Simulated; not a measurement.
# NdAs, HSE06: a self-consistent calculation at fixed positions

Program: an electronic-structure code (development build), plane waves with its own PAW datasets. The cell is a known structure type with other elements put in, at an estimated volume. It was generated, and needn't be a real material.

## Input

Lengths are in Å, energies in eV and positions fractional. Keys for the starting density, mixing and convergence are left out.

```yaml
crystal:
  lattice:
    - [0.0, 2.994364, 2.994364]
    - [2.994364, 0.0, 2.994364]
    - [2.994364, 2.994364, 0.0]
  atoms:
    - { symbol: Nd, position: [0.0, 0.0, 0.0] }
    - { symbol: As, position: [0.5, 0.5, 0.5] }
kpoints:
  mp_grid: { grid: [3, 3, 3], shift: [0, 0, 0] }
magnetization:
  spin_polarized: false
scf:
  occupations: { method: fermi_dirac }
hamiltonian:
  pseudopotentials: { kind: paw }
  xc: hse06
basis:
  ecutwfc: 420
```

## Result

The hybrid ran on the mesh above. Its free energy and density were then corrected to a 5×5×5 mesh, by adding the change that a PBE run showed between the two meshes.

- Free energy: -12190.6554 eV per cell, -6095.3277 eV per atom (its zero depends on the PAW datasets)
- Valence electrons: 29
- Spin: not polarised

Electrons near each atom are the smooth valence density's integral over a sphere (radii in Å: Nd 1.40, As 1.40). The spheres may overlap, only waves up to 11 Å⁻¹ are summed, and the values aren't ionic charges.

| Atom | Electrons |
|---|---|
| Nd 1 | 11.43 |
| As 2 | 14.26 |

Long-wave Fourier components of the smooth valence density, as its integral over the cell times exp(-iG·r), in electrons:

| h k l | d, Å | Re | Im |
|---|---|---|---|
| 0 1 0 | 3.458 | -3.45 | 0.00 |
| 1 0 0 | 3.458 | -3.45 | 0.00 |
| 0 0 1 | 3.458 | -3.47 | 0.00 |
| 1 1 1 | 3.458 | -3.45 | 0.00 |
| 0 1 1 | 2.994 | 16.6 | 0.00 |
| 1 0 1 | 2.994 | 16.6 | 0.00 |
| 1 1 0 | 2.994 | 16.6 | 0.00 |
| 1 -1 0 | 2.117 | 11.1 | 0.00 |
| 0 1 -1 | 2.117 | 11.2 | 0.00 |
| 1 0 -1 | 2.117 | 11.2 | 0.00 |
| 1 2 1 | 2.117 | 11.1 | 0.00 |
| 2 1 1 | 2.117 | 11.1 | 0.00 |
| 1 1 2 | 2.117 | 11.2 | 0.00 |
| 1 -1 1 | 1.806 | -3.97 | 0.00 |

A later search on this cell and these settings reached a lower state, so the state above isn't the ground state.
